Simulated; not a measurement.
# Ba5Cd2Sb4O2, a composed functional: a self-consistent calculation at fixed positions

Program: an electronic-structure code (development build), plane waves with its own PAW datasets. The cell is strained, with displaced atoms. It was generated, and needn't be a real material.

## Input

Lengths are in Å, energies in eV and positions fractional. Keys for the starting density, mixing and convergence are left out.

```yaml
crystal:
  lattice:
    - [0.034717, 4.892018, 0.044816]
    - [8.455595, -2.385256, -0.029158]
    - [-0.314699, 2.361583, -9.160556]
  atoms:
    - { symbol: Ba, position: [0.069843, 0.354938, 0.291863] }
    - { symbol: Ba, position: [0.024283, 0.647088, 0.689264] }
    - { symbol: Ba, position: [0.361876, 0.936209, 0.343243] }
    - { symbol: Ba, position: [0.731754, 0.069318, 0.646949] }
    - { symbol: Ba, position: [0.962727, 0.985543, 0.988007] }
    - { symbol: Cd, position: [0.201024, 0.416451, 0.866255] }
    - { symbol: Cd, position: [0.746127, 0.633274, 0.132665] }
    - { symbol: Sb, position: [0.343739, 0.714642, 0.98846] }
    - { symbol: Sb, position: [0.693755, 0.287577, 0.979881] }
    - { symbol: Sb, position: [0.410203, 0.347059, 0.554209] }
    - { symbol: Sb, position: [0.537727, 0.619145, 0.428395] }
    - { symbol: O, position: [0.12702, 0.933374, 0.667455] }
    - { symbol: O, position: [0.872736, 0.073477, 0.303447] }
kpoints:
  mp_grid: { grid: [4, 2, 2], shift: [0.5, 0.0, 0.0] }
magnetization:
  spin_polarized: false
scf:
  occupations: { method: fermi_dirac }
  lower_state_search: "off"
hamiltonian:
  pseudopotentials: { kind: paw }
  xc:
    exchange: { pbe: { weight: 1.0, kappa: 1.277, mu: 0.1077 } }
    correlation: { pbe: { weight: 1.0, beta: 0.0333 } }
basis:
  ecutwfc: 420
```

## Result

- Free energy: -72383.6328 eV per cell, -5567.9718 eV per atom (its zero depends on the PAW datasets)
- Energy extrapolated to zero smearing: -72383.6251 eV per cell
- Valence electrons: 162
- k-points at the start of the run: 8
- Spin: not polarised

Electrons near each atom are the smooth valence density's integral over a sphere (radii in Å: Ba 1.40, Cd 1.40, Sb 1.40, O 0.95). The spheres may overlap, only waves up to 11 Å⁻¹ are summed, and the values aren't ionic charges.

| Atom | Electrons |
|---|---|
| Ba 1 | 7.45 |
| Ba 2 | 7.46 |
| Ba 3 | 7.40 |
| Ba 4 | 7.38 |
| Ba 5 | 7.40 |
| Cd 6 | 18.93 |
| Cd 7 | 18.80 |
| Sb 8 | 13.26 |
| Sb 9 | 13.28 |
| Sb 10 | 13.28 |
| Sb 11 | 13.35 |
| O 12 | 5.54 |
| O 13 | 5.56 |

Long-wave Fourier components of the smooth valence density, as its integral over the cell times exp(-iG·r), in electrons:

| h k l | d, Å | Re | Im |
|---|---|---|---|
| 0 0 1 | 9.182 | 15.7 | 1.03 |
| 0 1 0 | 8.467 | -29.2 | 2.94 |
| 0 1 -1 | 6.337 | -24.6 | 6.53 |
| 0 1 1 | 6.118 | 3.27 | 3.61 |
| 1 0 0 | 4.598 | -6.88 | -2.13 |
| 0 0 2 | 4.591 | 21.4 | 4.65 |
| 1 -1 0 | 4.545 | 14.6 | 13.6 |
| 1 0 1 | 4.538 | 37.0 | 14.9 |
| 1 -1 1 | 4.529 | -18.3 | -4.78 |
| 0 2 0 | 4.234 | -0.30 | -1.91 |
| 0 1 -2 | 4.097 | -24.7 | 5.64 |
| 0 1 2 | 3.978 | 2.01 | -7.06 |
| 0 2 -1 | 3.897 | 8.77 | -3.29 |
| 0 2 1 | 3.794 | -34.9 | 3.69 |

This state isn't known to be the ground state.
